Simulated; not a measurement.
# Pt5S4PCl2, a composed functional: a self-consistent calculation at fixed positions

Program: an electronic-structure code (development build), plane waves with its own PAW datasets. The cell is a known structure type with other elements put in, then strained and with its atoms displaced. It was generated, and needn't be a real material.

## Input

Lengths are in Å, energies in eV and positions fractional. Keys for the starting density, mixing and convergence are left out.

```yaml
crystal:
  lattice:
    - [-7.36386, 0.009001, -0.041228]
    - [0.034911, -0.024611, 6.195985]
    - [0.010699, 5.623047, 3.076175]
  atoms:
    - { symbol: Pt, position: [0.483184, 0.390951, 0.022745] }
    - { symbol: Pt, position: [0.78734, 0.707621, 0.379647] }
    - { symbol: Pt, position: [0.207042, 0.060525, 0.6069] }
    - { symbol: Pt, position: [0.24824, 0.686173, 0.41734] }
    - { symbol: Pt, position: [0.7408, 0.056218, 0.60121] }
    - { symbol: S, position: [0.009354, 0.388318, 0.702866] }
    - { symbol: S, position: [0.022939, 0.128081, 0.314415] }
    - { symbol: P, position: [0.003277, 0.431167, 0.018241] }
    - { symbol: S, position: [0.226801, 0.631186, 0.021928] }
    - { symbol: S, position: [0.764851, 0.642795, 0.035677] }
    - { symbol: Cl, position: [0.474738, 0.929808, 0.327634] }
    - { symbol: Cl, position: [0.490214, 0.266307, 0.622748] }
kpoints:
  mp_grid: { grid: [3, 4, 3], shift: [0.0, 0.5, 0.0] }
magnetization:
  spin_polarized: false
scf:
  occupations: { method: fermi_dirac }
  lower_state_search: "off"
hamiltonian:
  pseudopotentials: { kind: paw }
  xc: { exchange: r2scan, correlation: pbe }
basis:
  ecutwfc: 500
```

## Result

- Free energy: -69218.5150 eV per cell, -5768.2096 eV per atom (its zero depends on the PAW datasets)
- Energy extrapolated to zero smearing: -69218.3502 eV per cell
- Valence electrons: 133
- k-points at the start of the run: 18
- Spin: not polarised

Electrons near each atom are the smooth valence density's integral over a sphere (radii in Å: Pt 1.40, S 1.32, P 1.39, Cl 1.28). The spheres may overlap, only waves up to 11 Å⁻¹ are summed, and the values aren't ionic charges.

| Atom | Electrons |
|---|---|
| Pt 1 | 16.72 |
| Pt 2 | 16.69 |
| Pt 3 | 16.93 |
| Pt 4 | 16.94 |
| Pt 5 | 16.73 |
| S 6 | 5.32 |
| S 7 | 5.82 |
| P 8 | 5.40 |
| S 9 | 5.46 |
| S 10 | 5.29 |
| Cl 11 | 6.45 |
| Cl 12 | 6.30 |

Long-wave Fourier components of the smooth valence density, as its integral over the cell times exp(-iG·r), in electrons:

| h k l | d, Å | Re | Im |
|---|---|---|---|
| 1 0 0 | 7.364 | -5.60 | -4.07 |
| 0 0 1 | 5.635 | -31.0 | -4.65 |
| 0 1 0 | 5.447 | 1.69 | 4.16 |
| 0 1 1 | 5.411 | -8.17 | 1.66 |
| 1 0 1 | 4.480 | -9.77 | 2.91 |
| 1 0 -1 | 4.470 | -13.4 | -1.19 |
| 1 -1 0 | 4.402 | 7.36 | -4.97 |
| 1 -1 -1 | 4.379 | 9.74 | -4.44 |
| 1 1 0 | 4.356 | 3.11 | 10.9 |
| 1 1 1 | 4.343 | 2.87 | 7.55 |
| 2 0 0 | 3.682 | -24.2 | 0.22 |
| 0 1 -1 | 3.224 | -48.1 | -23.6 |
| 0 1 2 | 3.201 | -45.2 | -15.5 |
| 0 2 1 | 3.098 | 3.64 | 44.8 |

This state isn't known to be the ground state.
